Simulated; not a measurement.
# CuO2Ca2Cl2, PBE +U: a self-consistent calculation at fixed positions

Program: an electronic-structure code (development build), plane waves with its own PAW datasets. The cell is strained, with displaced atoms. It was generated, and needn't be a real material.

## Input

Lengths are in Å, energies in eV and positions fractional. Keys for the starting density, mixing and convergence are left out.

```yaml
crystal:
  lattice:
    - [-0.023309, 3.904039, 0.041946]
    - [3.975532, -0.023309, 0.007445]
    - [1.961692, 1.859126, -7.627152]
  atoms:
    - { symbol: Cu, position: [0.03519, 0.01588, 0.981322], spin: 1.0 }
    - { symbol: O, position: [0.511602, 0.999657, 0.006619] }
    - { symbol: O, position: [0.001051, 0.503858, 0.994274] }
    - { symbol: Ca, position: [0.439923, 0.432032, 0.178142] }
    - { symbol: Ca, position: [0.593978, 0.601462, 0.823689] }
    - { symbol: Cl, position: [0.147943, 0.194734, 0.636869] }
    - { symbol: Cl, position: [0.847604, 0.850647, 0.37694] }
kpoints:
  mp_grid: { grid: [5, 5, 3], shift: [0.0, 0.0, 0.5] }
magnetization:
  spin_polarized: true
scf:
  occupations: { method: fermi_dirac }
hamiltonian:
  pseudopotentials: { kind: paw }
  xc: pbe
  hubbard:
    projectors: all-electron-ortho-atomic
    sites: [{ species: Cu, l: d, u_eff: 5.47 }]
basis:
  ecutwfc: 420
```

## Result

- Free energy: -13560.1400 eV per cell, -1937.1629 eV per atom (its zero depends on the PAW datasets)
- Energy extrapolated to zero smearing: -13560.1312 eV per cell
- Valence electrons: 65
- k-points at the start of the run: 38
- Spin: collinear
- Total spin moment of the cell: about 0.7 μB

Electrons near each atom are the smooth valence density's integral over a sphere (radii in Å: Cu 1.40, O 0.95, Ca 1.40, Cl 1.28). The spheres may overlap, only waves up to 11 Å⁻¹ are summed, and the values aren't ionic charges. The spin moments are the program's own, from other spheres that don't overlap.

| Atom | Electrons | Spin moment, μB |
|---|---|---|
| Cu 1 | 19.05 | 0.43 |
| O 2 | 5.71 | 0.09 |
| O 3 | 5.71 | 0.09 |
| Ca 4 | 8.54 | 0.00 |
| Ca 5 | 8.54 | 0.00 |
| Cl 6 | 6.21 | 0.01 |
| Cl 7 | 6.20 | 0.01 |

Eigenvalues of the Hubbard occupation matrices (spin up; spin down):

- Cu 1 3d: 0.95 0.99 1.00 1.00 1.00; 0.56 0.98 1.00 1.00 1.00

Long-wave Fourier components of the smooth valence density, as its integral over the cell times exp(-iG·r), in electrons:

| h k l | d, Å | Re | Im |
|---|---|---|---|
| 0 0 1 | 7.651 | 28.6 | 2.40 |
| 0 1 0 | 3.851 | 8.70 | -0.84 |
| 0 1 1 | 3.844 | 7.70 | 0.67 |
| 0 0 2 | 3.825 | 16.9 | 3.80 |
| 1 0 0 | 3.802 | 9.19 | -1.78 |
| 1 0 1 | 3.763 | 6.84 | 0.24 |
| 0 1 -1 | 3.141 | 7.90 | -2.03 |
| 1 0 -1 | 3.132 | 6.66 | -5.42 |
| 0 1 2 | 3.129 | 9.21 | 2.81 |
| 1 0 2 | 3.068 | 10.3 | 1.46 |
| 1 -1 0 | 2.802 | 22.1 | -0.50 |
| 1 1 1 | 2.769 | 21.1 | -5.64 |
| 1 -1 -1 | 2.642 | 6.69 | -3.65 |
| 1 -1 1 | 2.620 | 5.10 | -0.31 |

This state isn't known to be the ground state.
